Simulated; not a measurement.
# Ba2Mn2Te2F2, r2SCAN: a self-consistent calculation at fixed positions

Program: an electronic-structure code (development build), plane waves with its own PAW datasets. The cell is a known structure type with other elements put in, then strained and with its atoms displaced. It was generated, and needn't be a real material.

## Input

Lengths are in Å, energies in eV and positions fractional. Keys for the starting density, mixing and convergence are left out.

```yaml
crystal:
  lattice:
    - [4.350746, -0.042266, 0.068473]
    - [-0.042266, 4.398026, 0.055099]
    - [0.155713, 0.1253, 10.007254]
  atoms:
    - { symbol: Ba, position: [0.253955, 0.255046, 0.342381] }
    - { symbol: Ba, position: [0.768946, 0.732623, 0.664321] }
    - { symbol: Mn, position: [0.206381, 0.762985, 0.008223] }
    - { symbol: Mn, position: [0.771674, 0.230445, 0.999524] }
    - { symbol: Te, position: [0.761526, 0.732144, 0.147454] }
    - { symbol: Te, position: [0.221936, 0.253291, 0.862039] }
    - { symbol: F, position: [0.256511, 0.764908, 0.502001] }
    - { symbol: F, position: [0.753087, 0.252567, 0.503554] }
kpoints:
  mp_grid: { grid: [4, 4, 2], shift: [0.5, 0.5, 0.0] }
magnetization:
  spin_polarized: true
scf:
  occupations: { method: fermi_dirac }
hamiltonian:
  pseudopotentials: { kind: paw }
  xc: r2scan
total_charge: 1
basis:
  ecutwfc: 500
```

## Result

- Free energy: -35366.6061 eV per cell, -4420.8258 eV per atom (its zero depends on the PAW datasets)
- Energy extrapolated to zero smearing: -35366.5528 eV per cell
- Valence electrons: 95
- k-points at the start of the run: 16
- Spin: collinear
- Total spin moment of the cell: about 0.0 μB

Electrons near each atom are the smooth valence density's integral over a sphere (radii in Å: Ba 1.40, Mn 1.40, Te 1.40, F 0.96). The spheres may overlap, only waves up to 11 Å⁻¹ are summed, and the values aren't ionic charges. The spin moments are the program's own, from other spheres that don't overlap.

| Atom | Electrons | Spin moment, μB |
|---|---|---|
| Ba 1 | 7.29 | 0.00 |
| Ba 2 | 7.28 | 0.00 |
| Mn 3 | 14.40 | -3.54 |
| Mn 4 | 14.38 | 3.56 |
| Te 5 | 14.38 | 0.00 |
| Te 6 | 14.38 | 0.00 |
| F 7 | 6.71 | 0.00 |
| F 8 | 6.70 | 0.00 |

Long-wave Fourier components of the smooth valence density, as its integral over the cell times exp(-iG·r), in electrons:

| h k l | d, Å | Re | Im |
|---|---|---|---|
| 0 0 1 | 10.001 | 24.4 | -0.83 |
| 0 0 2 | 5.001 | 27.6 | -1.13 |
| 0 1 0 | 4.396 | 0.60 | -0.08 |
| 1 0 0 | 4.348 | 8.46 | 0.47 |
| 0 1 1 | 4.063 | 11.5 | 0.15 |
| 1 0 1 | 4.035 | 15.2 | 1.48 |
| 0 1 -1 | 3.987 | -8.63 | -0.79 |
| 1 0 -1 | 3.942 | -1.93 | -1.24 |
| 0 1 2 | 3.344 | 31.7 | -0.44 |
| 1 0 2 | 3.334 | 29.8 | -0.89 |
| 0 0 3 | 3.334 | -0.22 | 0.16 |
| 0 1 -2 | 3.261 | -24.4 | -2.51 |
| 1 0 -2 | 3.231 | -21.6 | -1.34 |
| 1 -1 0 | 3.123 | -5.09 | -1.95 |

This state isn't known to be the ground state.
